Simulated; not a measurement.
# Co4Ga4Er4, r2SCAN: a self-consistent calculation at fixed positions

Program: an electronic-structure code (development build), plane waves with its own PAW datasets. The cell is strained, with displaced atoms. It was generated, and needn't be a real material.

## Input

Lengths are in Å, energies in eV and positions fractional. Keys for the starting density, mixing and convergence are left out.

```yaml
crystal:
  lattice:
    - [6.808713, 0.005233, -0.028084]
    - [0.003264, 4.230186, -0.065374]
    - [-0.028112, -0.104898, 6.833042]
  atoms:
    - { symbol: Co, position: [0.778463, 0.236536, 0.615941] }
    - { symbol: Co, position: [0.690342, 0.723756, 0.112522] }
    - { symbol: Co, position: [0.322008, 0.202837, 0.894395] }
    - { symbol: Co, position: [0.218283, 0.765177, 0.361319] }
    - { symbol: Ga, position: [0.156628, 0.278273, 0.592265] }
    - { symbol: Ga, position: [0.335762, 0.774839, 0.071809] }
    - { symbol: Ga, position: [0.671948, 0.256062, 0.90143] }
    - { symbol: Ga, position: [0.839844, 0.720702, 0.420564] }
    - { symbol: Er, position: [0.023512, 0.242153, 0.187382] }
    - { symbol: Er, position: [0.477253, 0.714799, 0.67156] }
    - { symbol: Er, position: [0.50397, 0.242707, 0.301515] }
    - { symbol: Er, position: [0.989922, 0.758516, 0.787185] }
kpoints:
  mp_grid: { grid: [3, 4, 3], shift: [0.0, 0.0, 0.5] }
magnetization:
  spin_polarized: false
scf:
  occupations: { method: fermi_dirac }
  lower_state_search: standard
hamiltonian:
  pseudopotentials: { kind: paw }
  xc: r2scan
basis:
  ecutwfc: 500
```

## Result

- Free energy: -84075.9215 eV per cell, -7006.3268 eV per atom (its zero depends on the PAW datasets)
- Energy extrapolated to zero smearing: -84075.1336 eV per cell
- Valence electrons: 208
- k-points at the start of the run: 19
- Spin: not polarised

Electrons near each atom are the smooth valence density's integral over a sphere (radii in Å: Co 1.39, Ga 1.40, Er 1.40). The spheres may overlap, only waves up to 11 Å⁻¹ are summed, and the values aren't ionic charges.

| Atom | Electrons |
|---|---|
| Co 1 | 17.08 |
| Co 2 | 16.78 |
| Co 3 | 16.96 |
| Co 4 | 16.98 |
| Ga 5 | 12.38 |
| Ga 6 | 12.74 |
| Ga 7 | 12.64 |
| Ga 8 | 12.41 |
| Er 9 | 20.09 |
| Er 10 | 20.12 |
| Er 11 | 20.14 |
| Er 12 | 20.16 |

Long-wave Fourier components of the smooth valence density, as its integral over the cell times exp(-iG·r), in electrons:

| h k l | d, Å | Re | Im |
|---|---|---|---|
| 0 0 1 | 6.830 | -1.01 | 0.08 |
| 1 0 0 | 6.809 | -5.64 | -3.04 |
| 1 0 -1 | 4.842 | -2.65 | -3.82 |
| 1 0 1 | 4.802 | -12.5 | -0.92 |
| 0 1 0 | 4.229 | 0.67 | -0.11 |
| 0 1 -1 | 3.646 | 9.01 | -2.11 |
| 1 1 0 | 3.594 | 3.87 | -6.02 |
| 1 -1 0 | 3.590 | -1.14 | -8.40 |
| 0 1 1 | 3.547 | 2.95 | -4.03 |
| 0 0 2 | 3.415 | -23.6 | -7.27 |
| 2 0 0 | 3.404 | -0.07 | 2.31 |
| 1 1 -1 | 3.222 | -4.56 | -11.5 |
| 1 -1 1 | 3.207 | 10.2 | -6.48 |
| 1 -1 -1 | 3.150 | 9.28 | -4.99 |

This state isn't known to be the ground state.
